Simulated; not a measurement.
# Cs2InNaF6, a composed functional: a self-consistent calculation at fixed positions

Program: an electronic-structure code (development build), plane waves with its own PAW datasets. The cell matches entry 1539079 of the Crystallography Open Database, at 1.004 times its volume per atom.

## Input

Lengths are in Å, energies in eV and positions fractional. Keys for the starting density, mixing and convergence are left out.

```yaml
crystal:
  lattice:
    - [0.0, 4.458911, 4.458911]
    - [4.458911, 0.0, 4.458911]
    - [4.458911, 4.458911, 0.0]
  atoms:
    - { symbol: Cs, position: [0.25, 0.25, 0.25] }
    - { symbol: Cs, position: [0.75, 0.75, 0.75] }
    - { symbol: In, position: [0.0, 0.0, 0.0] }
    - { symbol: Na, position: [0.5, 0.5, 0.5] }
    - { symbol: F, position: [0.771, 0.229, 0.229] }
    - { symbol: F, position: [0.229, 0.771, 0.229] }
    - { symbol: F, position: [0.229, 0.771, 0.771] }
    - { symbol: F, position: [0.771, 0.229, 0.771] }
    - { symbol: F, position: [0.229, 0.229, 0.771] }
    - { symbol: F, position: [0.771, 0.771, 0.229] }
kpoints:
  mp_grid: { grid: [4, 4, 4], shift: [0.0, 0.0, 0.0] }
magnetization:
  spin_polarized: false
scf:
  occupations: { method: fermi_dirac, width: 0.0243 }
  lower_state_search: "off"
hamiltonian:
  pseudopotentials: { kind: paw }
  xc: { exchange: rpw86, correlation: lyp }
basis:
  ecutwfc: 420
```

## Result

- Free energy: -23489.8302 eV per cell, -2348.9830 eV per atom (its zero depends on the PAW datasets)
- Energy extrapolated to zero smearing: -23489.8302 eV per cell
- Valence electrons: 82
- k-points at the start of the run: 8
- Spin: not polarised

Electrons near each atom are the smooth valence density's integral over a sphere (radii in Å: Cs 1.40, In 1.40, Na 1.40, F 0.96). The spheres may overlap, only waves up to 11 Å⁻¹ are summed, and the values aren't ionic charges.

| Atom | Electrons |
|---|---|
| Cs 1 | 6.68 |
| Cs 2 | 6.68 |
| In 3 | 11.90 |
| Na 4 | 8.27 |
| F 5 | 6.71 |
| F 6 | 6.71 |
| F 7 | 6.71 |
| F 8 | 6.71 |
| F 9 | 6.71 |
| F 10 | 6.71 |

Long-wave Fourier components of the smooth valence density, as its integral over the cell times exp(-iG·r), in electrons:

| h k l | d, Å | Re | Im |
|---|---|---|---|
| 0 0 1 | 5.149 | 7.57 | 0.00 |
| 0 1 0 | 5.149 | 7.57 | 0.00 |
| 1 0 0 | 5.149 | 7.57 | 0.00 |
| 1 1 1 | 5.149 | 7.57 | 0.00 |
| 0 1 1 | 4.459 | 19.8 | 0.00 |
| 1 0 1 | 4.459 | 19.8 | 0.00 |
| 1 1 0 | 4.459 | 19.8 | 0.00 |
| 0 1 -1 | 3.153 | 10.5 | 0.00 |
| 1 0 -1 | 3.153 | 10.5 | 0.00 |
| 1 1 2 | 3.153 | 10.5 | 0.00 |
| 1 2 1 | 3.153 | 10.5 | 0.00 |
| 1 -1 0 | 3.153 | 10.5 | 0.00 |
| 2 1 1 | 3.153 | 10.5 | 0.00 |
| 0 1 2 | 2.689 | -0.79 | 0.00 |

This state isn't known to be the ground state.
